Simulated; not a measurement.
# Ru2Sb4, PBE: a self-consistent calculation at fixed positions

Program: an electronic-structure code (development build), plane waves with its own PAW datasets. The cell is strained, with displaced atoms. It was generated, and needn't be a real material.

## Input

Lengths are in Å, energies in eV and positions fractional. Keys for the starting density, mixing and convergence are left out.

```yaml
crystal:
  lattice:
    - [5.681758, 0.044187, 0.010178]
    - [0.049554, 6.697531, 0.17328]
    - [0.005437, 0.082534, 3.032928]
  atoms:
    - { symbol: Ru, position: [0.994777, 0.015294, 0.927519] }
    - { symbol: Ru, position: [0.489427, 0.48281, 0.492543] }
    - { symbol: Sb, position: [0.196514, 0.3181, 0.961883] }
    - { symbol: Sb, position: [0.76789, 0.630676, 0.989088] }
    - { symbol: Sb, position: [0.629571, 0.124657, 0.358053] }
    - { symbol: Sb, position: [0.30413, 0.852939, 0.520523] }
kpoints:
  mp_grid: { grid: [3, 3, 6], shift: [0.0, 0.0, 0.0] }
magnetization:
  spin_polarized: false
scf:
  occupations: { method: fermi_dirac }
  lower_state_search: "off"
hamiltonian:
  pseudopotentials: { kind: paw }
  xc: pbe
basis:
  ecutwfc: 420
```

## Result

- Free energy: -37693.3492 eV per cell, -6282.2249 eV per atom (its zero depends on the PAW datasets)
- Energy extrapolated to zero smearing: -37693.3228 eV per cell
- Valence electrons: 92
- k-points at the start of the run: 28
- Spin: not polarised

Electrons near each atom are the smooth valence density's integral over a sphere (radii in Å: Ru 1.40, Sb 1.40). The spheres may overlap, only waves up to 11 Å⁻¹ are summed, and the values aren't ionic charges.

| Atom | Electrons |
|---|---|
| Ru 1 | 15.59 |
| Ru 2 | 15.80 |
| Sb 3 | 13.54 |
| Sb 4 | 13.43 |
| Sb 5 | 13.42 |
| Sb 6 | 13.45 |

Long-wave Fourier components of the smooth valence density, as its integral over the cell times exp(-iG·r), in electrons:

| h k l | d, Å | Re | Im |
|---|---|---|---|
| 0 1 0 | 6.690 | 2.82 | -4.06 |
| 1 0 0 | 5.681 | -7.19 | -2.54 |
| 1 1 0 | 4.363 | 11.0 | -2.49 |
| 1 -1 0 | 4.299 | 18.2 | -2.73 |
| 0 2 0 | 3.345 | 11.3 | -2.48 |
| 0 0 1 | 3.030 | 2.09 | 0.79 |
| 1 2 0 | 2.901 | 27.7 | 7.09 |
| 1 -2 0 | 2.864 | -29.7 | 6.05 |
| 2 0 0 | 2.841 | -3.60 | -4.73 |
| 0 1 1 | 2.817 | -4.30 | -4.79 |
| 0 1 -1 | 2.707 | 2.91 | -3.10 |
| 1 0 1 | 2.677 | 32.8 | 14.1 |
| 1 0 -1 | 2.670 | 19.5 | -3.63 |
| 2 1 0 | 2.629 | -11.3 | -8.65 |

This state isn't known to be the ground state.
